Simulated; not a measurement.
# Sr2H2Te2, PBE0: a self-consistent calculation at fixed positions

Program: an electronic-structure code (development build), plane waves with its own PAW datasets. The cell is a known structure type with other elements put in, then strained and with its atoms displaced. It was generated, and needn't be a real material.

## Input

Lengths are in Å, energies in eV and positions fractional. Keys for the starting density, mixing and convergence are left out.

```yaml
crystal:
  lattice:
    - [4.169038, -0.016339, 0.062333]
    - [-0.016339, 4.178808, 0.003876]
    - [0.120501, 0.007493, 8.048952]
  atoms:
    - { symbol: Sr, position: [0.980214, 0.547527, 0.17857] }
    - { symbol: Sr, position: [0.422719, 0.009192, 0.828001] }
    - { symbol: H, position: [0.022887, 0.998338, 0.013444] }
    - { symbol: H, position: [0.494288, 0.526754, 0.010739] }
    - { symbol: Te, position: [0.027904, 0.52036, 0.667695] }
    - { symbol: Te, position: [0.494904, 0.026113, 0.321625] }
kpoints:
  mp_grid: { grid: [3, 3, 1], shift: [0, 0, 0] }
magnetization:
  spin_polarized: false
scf:
  occupations: { method: fermi_dirac }
hamiltonian:
  pseudopotentials: { kind: paw }
  xc: pbe0
basis:
  ecutwfc: 420
```

## Result

The hybrid ran on the mesh above. Its free energy and density were then corrected to a 4×4×3 mesh, by adding the change that a PBE run showed between the two meshes.

- Free energy: -21095.0505 eV per cell, -3515.8418 eV per atom (its zero depends on the PAW datasets)
- Valence electrons: 54
- k-points at the start of the run: 5
- Spin: not polarised

Electrons near each atom are the smooth valence density's integral over a sphere (radii in Å: Sr 1.40, H 0.66, Te 1.40). The spheres may overlap, only waves up to 11 Å⁻¹ are summed, and the values aren't ionic charges.

| Atom | Electrons |
|---|---|
| Sr 1 | 8.11 |
| Sr 2 | 8.12 |
| H 3 | 0.64 |
| H 4 | 0.62 |
| Te 5 | 14.10 |
| Te 6 | 14.08 |

Long-wave Fourier components of the smooth valence density, as its integral over the cell times exp(-iG·r), in electrons:

| h k l | d, Å | Re | Im |
|---|---|---|---|
| 0 0 1 | 8.046 | -3.82 | -0.78 |
| 0 1 0 | 4.179 | 0.20 | 1.25 |
| 1 0 0 | 4.168 | 0.56 | -4.80 |
| 0 0 2 | 4.023 | -18.7 | -0.86 |
| 1 0 1 | 3.747 | 3.91 | 9.75 |
| 0 1 1 | 3.712 | 0.00 | -8.52 |
| 0 1 -1 | 3.705 | 2.04 | 10.2 |
| 1 0 -1 | 3.656 | -4.86 | -9.76 |
| 1 -1 0 | 2.962 | -24.7 | -5.51 |
| 1 1 0 | 2.939 | -24.8 | 2.66 |
| 1 0 2 | 2.939 | 1.57 | -20.1 |
| 0 1 2 | 2.901 | 2.65 | 21.6 |
| 0 1 -2 | 2.895 | -4.19 | -21.9 |
| 1 0 -2 | 2.852 | -0.47 | 23.0 |

This state isn't known to be the ground state.
